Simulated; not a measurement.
# TeCo3O6, a composed functional: a self-consistent calculation at fixed positions

Program: an electronic-structure code (development build), plane waves with its own PAW datasets. The cell is a known structure type with other elements put in, at an estimated volume. It was generated, and needn't be a real material.

## Input

Lengths are in Å, energies in eV and positions fractional. Keys for the starting density, mixing and convergence are left out.

```yaml
crystal:
  lattice:
    - [5.106759, 0.0, 0.0]
    - [-2.553379, 4.422585, 0.0]
    - [-2.553379, 1.474195, 4.588377]
  atoms:
    - { symbol: Te, position: [0.148, 0.852, 0.444] }
    - { symbol: Co, position: [0.648, 0.352, 0.944] }
    - { symbol: Co, position: [0.352, 0.648, 0.056] }
    - { symbol: O, position: [0.444, 0.25, 0.25] }
    - { symbol: O, position: [0.75, 0.944, 0.25] }
    - { symbol: O, position: [0.056, 0.556, 0.25] }
    - { symbol: Co, position: [0.852, 0.148, 0.556] }
    - { symbol: O, position: [0.556, 0.75, 0.75] }
    - { symbol: O, position: [0.25, 0.056, 0.75] }
    - { symbol: O, position: [0.944, 0.444, 0.75] }
kpoints:
  mp_grid: { grid: [4, 4, 4], shift: [0.0, 0.0, 0.0] }
magnetization:
  spin_polarized: false
scf:
  occupations: { method: fermi_dirac }
  lower_state_search: "off"
hamiltonian:
  pseudopotentials: { kind: paw }
  xc: { exchange: r2scan, correlation: pbe }
basis:
  ecutwfc: 500
```

## Result

- Free energy: -25792.5882 eV per cell, -2579.2588 eV per atom (its zero depends on the PAW datasets)
- Energy extrapolated to zero smearing: -25792.4656 eV per cell
- Valence electrons: 103
- k-points at the start of the run: 14
- Spin: not polarised

Electrons near each atom are the smooth valence density's integral over a sphere (radii in Å: Te 1.40, Co 1.39, O 0.95). The spheres may overlap, only waves up to 11 Å⁻¹ are summed, and the values aren't ionic charges.

| Atom | Electrons |
|---|---|
| Te 1 | 14.58 |
| Co 2 | 16.81 |
| Co 3 | 16.91 |
| O 4 | 5.76 |
| O 5 | 5.76 |
| O 6 | 5.76 |
| Co 7 | 16.92 |
| O 8 | 5.73 |
| O 9 | 5.73 |
| O 10 | 5.73 |

Long-wave Fourier components of the smooth valence density, as its integral over the cell times exp(-iG·r), in electrons:

| h k l | d, Å | Re | Im |
|---|---|---|---|
| 0 0 1 | 4.588 | 2.39 | 0.96 |
| 1 0 0 | 4.211 | -1.65 | 2.19 |
| 0 1 0 | 4.211 | -1.65 | -2.19 |
| 1 -1 -1 | 4.211 | -1.65 | -2.19 |
| 1 0 -1 | 3.721 | -17.8 | -2.87 |
| 1 -1 0 | 3.721 | -17.8 | 2.87 |
| 0 1 1 | 3.721 | -17.8 | 2.87 |
| 0 1 -1 | 2.716 | -34.2 | 1.89 |
| 1 0 1 | 2.716 | -34.2 | -1.89 |
| 1 -1 -2 | 2.716 | -34.2 | 1.89 |
| 2 -1 -1 | 2.553 | 30.8 | -0.04 |
| 1 1 0 | 2.553 | 30.8 | 0.04 |
| 1 -2 -1 | 2.553 | 30.8 | 0.04 |
| 1 0 -2 | 2.337 | 0.21 | 3.53 |

This state isn't known to be the ground state.
